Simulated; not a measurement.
# Fe2O4, PBE +U: a self-consistent calculation at fixed positions

Program: an electronic-structure code (development build), plane waves with its own PAW datasets. The cell is a known structure type with other elements put in, at an estimated volume. It was generated, and needn't be a real material.

## Input

Lengths are in Å, energies in eV and positions fractional. Keys for the starting density, mixing and convergence are left out.

```yaml
crystal:
  lattice:
    - [4.57825312, 0.0, 0.0]
    - [0.0, 4.57825312, 0.0]
    - [0.0, 0.0, 3.00952237]
  atoms:
    - { symbol: Fe, position: [0.0, 0.0, 0.0], spin: 4.0 }
    - { symbol: Fe, position: [0.5, 0.5, 0.5], spin: 4.0 }
    - { symbol: O, position: [0.304, 0.304, 0.0] }
    - { symbol: O, position: [0.696, 0.696, 0.0] }
    - { symbol: O, position: [0.804, 0.196, 0.5] }
    - { symbol: O, position: [0.196, 0.804, 0.5] }
kpoints:
  mp_grid: { grid: [4, 4, 6], shift: [0.0, 0.0, 0.5] }
magnetization:
  spin_polarized: true
scf:
  occupations: { method: gaussian, width: 0.0313 }
hamiltonian:
  pseudopotentials: { kind: paw }
  xc: pbe
  hubbard:
    projectors: all-electron-ortho-atomic
    sites: [{ species: Fe, l: d, u_eff: 3.94 }]
basis:
  ecutwfc: 420
```

## Result

- Free energy: -11222.5686 eV per cell, -1870.4281 eV per atom (its zero depends on the PAW datasets)
- Energy extrapolated to zero smearing: -11222.5679 eV per cell
- Valence electrons: 56
- k-points at the start of the run: 18
- Spin: collinear
- Total spin moment of the cell: about 8.0 μB

Electrons near each atom are the smooth valence density's integral over a sphere (radii in Å: Fe 1.40, O 0.95). The spheres may overlap, only waves up to 11 Å⁻¹ are summed, and the values aren't ionic charges. The spin moments are the program's own, from other spheres that don't overlap.

| Atom | Electrons | Spin moment, μB |
|---|---|---|
| Fe 1 | 16.06 | 3.54 |
| Fe 2 | 16.06 | 3.54 |
| O 3 | 5.63 | 0.06 |
| O 4 | 5.63 | 0.06 |
| O 5 | 5.63 | 0.06 |
| O 6 | 5.63 | 0.06 |

Long-wave Fourier components of the smooth valence density, as its integral over the cell times exp(-iG·r), in electrons:

| h k l | d, Å | Re | Im |
|---|---|---|---|
| 1 1 0 | 3.237 | 25.0 | 0.00 |
| 1 -1 0 | 3.237 | 25.0 | 0.00 |
| 0 1 1 | 2.515 | 14.8 | 0.00 |
| 0 1 -1 | 2.515 | 14.8 | 0.00 |
| 1 0 1 | 2.515 | 14.8 | 0.00 |
| 1 0 -1 | 2.515 | 14.8 | 0.00 |
| 0 2 0 | 2.289 | 7.75 | 0.00 |
| 2 0 0 | 2.289 | 7.75 | 0.00 |
| 1 1 1 | 2.204 | -12.1 | 0.00 |
| 1 1 -1 | 2.204 | -12.1 | 0.00 |
| 1 -1 1 | 2.204 | 12.1 | 0.00 |
| 1 -1 -1 | 2.204 | 12.1 | 0.00 |
| 1 2 0 | 2.047 | 7.34 | 0.00 |
| 1 -2 0 | 2.047 | -7.34 | 0.00 |

This state isn't known to be the ground state.
